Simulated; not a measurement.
# B2Ni4, PBE0: a self-consistent calculation at fixed positions

Program: an electronic-structure code (development build), plane waves with its own PAW datasets. The cell is strained, with displaced atoms. It was generated, and needn't be a real material.

## Input

Lengths are in Å, energies in eV and positions fractional. Keys for the starting density, mixing and convergence are left out.

```yaml
crystal:
  lattice:
    - [-2.479185, 2.462387, 2.072552]
    - [2.470096, -2.486314, 2.08999]
    - [2.420076, 2.427205, -2.100672]
  atoms:
    - { symbol: B, position: [0.250809, 0.263952, 5.8e-05] }
    - { symbol: B, position: [0.75662, 0.754936, 0.998622] }
    - { symbol: Ni, position: [0.665835, 0.159555, 0.844219] }
    - { symbol: Ni, position: [0.161885, 0.335368, 0.495149] }
    - { symbol: Ni, position: [0.325933, 0.829302, 0.16696] }
    - { symbol: Ni, position: [0.836254, 0.664713, 0.50567] }
kpoints:
  mp_grid: { grid: [4, 4, 3], shift: [0, 0, 0] }
magnetization:
  spin_polarized: false
scf:
  occupations: { method: fermi_dirac }
hamiltonian:
  pseudopotentials: { kind: paw }
  xc: pbe0
basis:
  ecutwfc: 420
```

## Result

The hybrid ran on the mesh above. Its free energy and density were then corrected to a 6×6×5 mesh, by adding the change that a PBE run showed between the two meshes.

- Free energy: -23664.4778 eV per cell, -3944.0796 eV per atom (its zero depends on the PAW datasets)
- Valence electrons: 78
- k-points at the start of the run: 26
- Spin: not polarised

Electrons near each atom are the smooth valence density's integral over a sphere (radii in Å: B 1.15, Ni 1.38). The spheres may overlap, only waves up to 11 Å⁻¹ are summed, and the values aren't ionic charges.

| Atom | Electrons |
|---|---|
| B 1 | 3.17 |
| B 2 | 3.18 |
| Ni 3 | 18.55 |
| Ni 4 | 18.55 |
| Ni 5 | 18.53 |
| Ni 6 | 18.53 |

Long-wave Fourier components of the smooth valence density, as the integral over the cell of the density times exp(-iG·r), in electrons:

| h k l | d, Å | Re | Im |
|---|---|---|---|
| 1 -1 0 | 3.499 | -12.2 | 0.48 |
| 0 0 1 | 3.416 | -10.4 | -0.45 |
| 0 1 -1 | 3.187 | 2.12 | -0.88 |
| 1 0 -1 | 3.176 | -0.04 | 0.72 |
| 0 1 0 | 3.162 | -0.16 | 0.51 |
| 1 0 0 | 3.151 | 1.16 | -0.27 |
| 1 -1 -1 | 2.445 | -22.7 | -0.36 |
| 1 -1 1 | 2.444 | -22.5 | 0.64 |
| 1 1 -1 | 2.081 | 42.1 | 2.38 |
| 1 -2 1 | 1.957 | 29.4 | -0.64 |
| 1 -2 0 | 1.951 | -31.6 | 0.35 |
| 2 -1 -1 | 1.950 | -31.0 | -0.84 |
| 2 -1 0 | 1.944 | 29.8 | 0.40 |
| 0 1 -2 | 1.931 | -31.7 | -2.19 |

This state isn't known to be the ground state. Spin polarisation was switched off, and a magnetic state may lie much lower.
